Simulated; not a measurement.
# DyCl2, PBE: a self-consistent calculation at fixed positions

Program: an electronic-structure code (development build), plane waves with its own PAW datasets. The cell is a known structure type with other elements put in, at an estimated volume. It was generated, and needn't be a real material.

## Input

Lengths are in Å, energies in eV and positions fractional. Keys for the starting density, mixing and convergence are left out.

```yaml
crystal:
  lattice:
    - [0.0, 3.32717879, 3.32717879]
    - [3.32717879, 0.0, 3.32717879]
    - [3.32717879, 3.32717879, 0.0]
  atoms:
    - { symbol: Dy, position: [0.0, 0.0, 0.0], spin: 4.0 }
    - { symbol: Cl, position: [0.25, 0.25, 0.25] }
    - { symbol: Cl, position: [0.75, 0.75, 0.75] }
kpoints:
  mp_grid: { grid: [5, 5, 5], shift: [0.0, 0.0, 0.0] }
magnetization:
  spin_polarized: true
scf:
  occupations: { method: fermi_dirac }
hamiltonian:
  pseudopotentials: { kind: paw }
  xc: pbe
basis:
  ecutwfc: 420
```

## Result

- Free energy: -12770.7880 eV per cell, -4256.9293 eV per atom (its zero depends on the PAW datasets)
- Energy extrapolated to zero smearing: -12770.7488 eV per cell
- Valence electrons: 34
- k-points at the start of the run: 63 (the crystal's symmetry wasn't imposed)
- Spin: collinear
- Total spin moment of the cell: about 4.2 μB

Electrons near each atom are the smooth valence density's integral over a sphere (radii in Å: Dy 1.40, Cl 1.28). The spheres may overlap, only waves up to 11 Å⁻¹ are summed, and the values aren't ionic charges. The spin moments are the program's own, from other spheres that don't overlap.

| Atom | Electrons | Spin moment, μB |
|---|---|---|
| Dy 1 | 17.85 | 4.16 |
| Cl 2 | 6.30 | -0.01 |
| Cl 3 | 6.30 | -0.01 |

Long-wave Fourier components of the smooth valence density, as the integral over the cell of the density times exp(-iG·r), in electrons:

| h k l | d, Å | Re | Im |
|---|---|---|---|
| 0 1 0 | 3.842 | 14.7 | 0.00 |
| 1 0 0 | 3.842 | 14.7 | 0.00 |
| 1 1 1 | 3.842 | 14.7 | 0.00 |
| 0 0 1 | 3.842 | 14.7 | 0.00 |
| 0 1 1 | 3.327 | 5.52 | 0.00 |
| 1 0 1 | 3.327 | 5.52 | 0.00 |
| 1 1 0 | 3.327 | 5.52 | 0.00 |
| 0 1 -1 | 2.353 | 15.0 | 0.00 |
| 1 0 -1 | 2.353 | 15.0 | 0.00 |
| 1 1 2 | 2.353 | 15.0 | 0.00 |
| 1 2 1 | 2.353 | 15.0 | 0.00 |
| 1 -1 0 | 2.353 | 15.0 | 0.00 |
| 2 1 1 | 2.353 | 15.0 | 0.00 |
| 0 1 2 | 2.006 | 8.80 | 0.00 |

This state isn't known to be the ground state. An open f shell has many self-consistent states, and a run often ends in a higher one.
